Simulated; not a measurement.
# YTe, PBEsol: a self-consistent calculation at fixed positions

Program: an electronic-structure code (development build), plane waves with its own PAW datasets. The cell is disordered. It was generated, and needn't be a real material.

## Input

Lengths are in Å, energies in eV and positions fractional. Keys for the starting density, mixing and convergence are left out.

```yaml
crystal:
  lattice:
    - [3.810008, -0.267424, 0.032583]
    - [-0.399421, 3.626061, 0.182849]
    - [0.529925, -0.086615, 4.613642]
  atoms:
    - { symbol: "Y", position: [0.879357, 0.698267, 0.071228] }
    - { symbol: Te, position: [0.366434, 0.298614, 0.619799] }
kpoints:
  mp_grid: { grid: [5, 5, 4], shift: [0.5, 0.0, 0.0] }
magnetization:
  spin_polarized: false
scf:
  occupations: { method: gaussian, width: 0.0129 }
  lower_state_search: "off"
hamiltonian:
  pseudopotentials: { kind: paw }
  xc: pbesol
basis:
  ecutwfc: 420
```

## Result

- Free energy: -10698.2961 eV per cell, -5349.1481 eV per atom (its zero depends on the PAW datasets)
- Energy extrapolated to zero smearing: -10698.2960 eV per cell
- Valence electrons: 27
- k-points at the start of the run: 51
- Spin: not polarised

Electrons near each atom are the smooth valence density's integral over a sphere (radii in Å: Y 1.40, Te 1.40). The spheres may overlap, only waves up to 11 Å⁻¹ are summed, and the values aren't ionic charges.

| Atom | Electrons |
|---|---|
| Y 1 | 8.78 |
| Te 2 | 14.14 |

Long-wave Fourier components of the smooth valence density, as its integral over the cell times exp(-iG·r), in electrons:

| h k l | d, Å | Re | Im |
|---|---|---|---|
| 0 0 1 | 4.605 | -2.25 | 5.31 |
| 1 0 0 | 3.727 | -2.76 | -3.86 |
| 0 1 0 | 3.591 | -5.29 | -4.46 |
| 1 0 1 | 3.099 | 14.8 | 2.52 |
| 0 1 1 | 2.891 | 8.50 | 9.41 |
| 1 -1 0 | 2.859 | 10.2 | -8.14 |
| 0 1 -1 | 2.776 | -7.07 | 11.2 |
| 1 0 -1 | 2.730 | 1.47 | 12.9 |
| 1 -1 1 | 2.504 | -3.05 | 3.09 |
| 1 1 0 | 2.379 | -7.09 | 8.12 |
| 1 -1 -1 | 2.360 | -3.99 | -4.72 |
| 0 0 2 | 2.303 | 2.81 | -10.0 |
| 1 1 1 | 2.215 | -3.49 | -3.82 |
| 1 0 2 | 2.083 | -1.80 | 3.44 |

This state isn't known to be the ground state.
